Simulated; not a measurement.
# Al2La2S2, revPBE: a self-consistent calculation at fixed positions

Program: an electronic-structure code (development build), plane waves with its own PAW datasets. The cell is a known structure type with other elements put in, at an estimated volume. It was generated, and needn't be a real material.

## Input

Lengths are in Å, energies in eV and positions fractional. Keys for the starting density, mixing and convergence are left out.

```yaml
crystal:
  lattice:
    - [0.0, 3.936268, 0.0]
    - [3.936268, 0.0, 0.0]
    - [1.968134, 1.968134, -8.559243]
  atoms:
    - { symbol: Al, position: [0.5, 0.0, 0.0] }
    - { symbol: Al, position: [0.0, 0.5, 0.0] }
    - { symbol: La, position: [0.1394, 0.1394, 0.7212] }
    - { symbol: La, position: [0.8606, 0.8606, 0.2788] }
    - { symbol: S, position: [0.3113, 0.3113, 0.3774] }
    - { symbol: S, position: [0.6887, 0.6887, 0.6226] }
kpoints:
  mp_grid: { grid: [5, 5, 2], shift: [0.0, 0.0, 0.0] }
magnetization:
  spin_polarized: false
scf:
  occupations: { method: fermi_dirac }
  lower_state_search: "off"
hamiltonian:
  pseudopotentials: { kind: paw }
  xc: revpbe
basis:
  ecutwfc: 420
```

## Result

- Free energy: -15408.1580 eV per cell, -2568.0263 eV per atom (its zero depends on the PAW datasets)
- Energy extrapolated to zero smearing: -15408.0687 eV per cell
- Valence electrons: 40
- k-points at the start of the run: 18
- Spin: not polarised

Electrons near each atom are the smooth valence density's integral over a sphere (radii in Å: Al 1.40, La 1.40, S 1.32). The spheres may overlap, only waves up to 11 Å⁻¹ are summed, and the values aren't ionic charges.

| Atom | Electrons |
|---|---|
| Al 1 | 2.10 |
| Al 2 | 2.10 |
| La 3 | 8.31 |
| La 4 | 8.31 |
| S 5 | 5.39 |
| S 6 | 5.39 |

Long-wave Fourier components of the smooth valence density, as its integral over the cell times exp(-iG·r), in electrons:

| h k l | d, Å | Re | Im |
|---|---|---|---|
| 0 0 1 | 8.559 | -6.32 | 0.00 |
| 0 0 2 | 4.280 | -9.02 | 0.00 |
| 0 1 0 | 3.836 | 4.52 | 0.00 |
| 0 1 1 | 3.836 | 4.53 | 0.00 |
| 1 0 0 | 3.836 | 4.52 | 0.00 |
| 1 0 1 | 3.836 | 4.53 | 0.00 |
| 0 1 2 | 3.240 | -2.29 | 0.00 |
| 0 1 -1 | 3.240 | -2.29 | 0.00 |
| 1 0 2 | 3.240 | -2.29 | 0.00 |
| 1 0 -1 | 3.240 | -2.29 | 0.00 |
| 0 0 3 | 2.853 | 7.87 | 0.00 |
| 1 1 1 | 2.783 | 11.1 | 0.00 |
| 1 -1 0 | 2.783 | 11.1 | 0.00 |
| 1 1 0 | 2.647 | -4.50 | 0.00 |

This state isn't known to be the ground state.
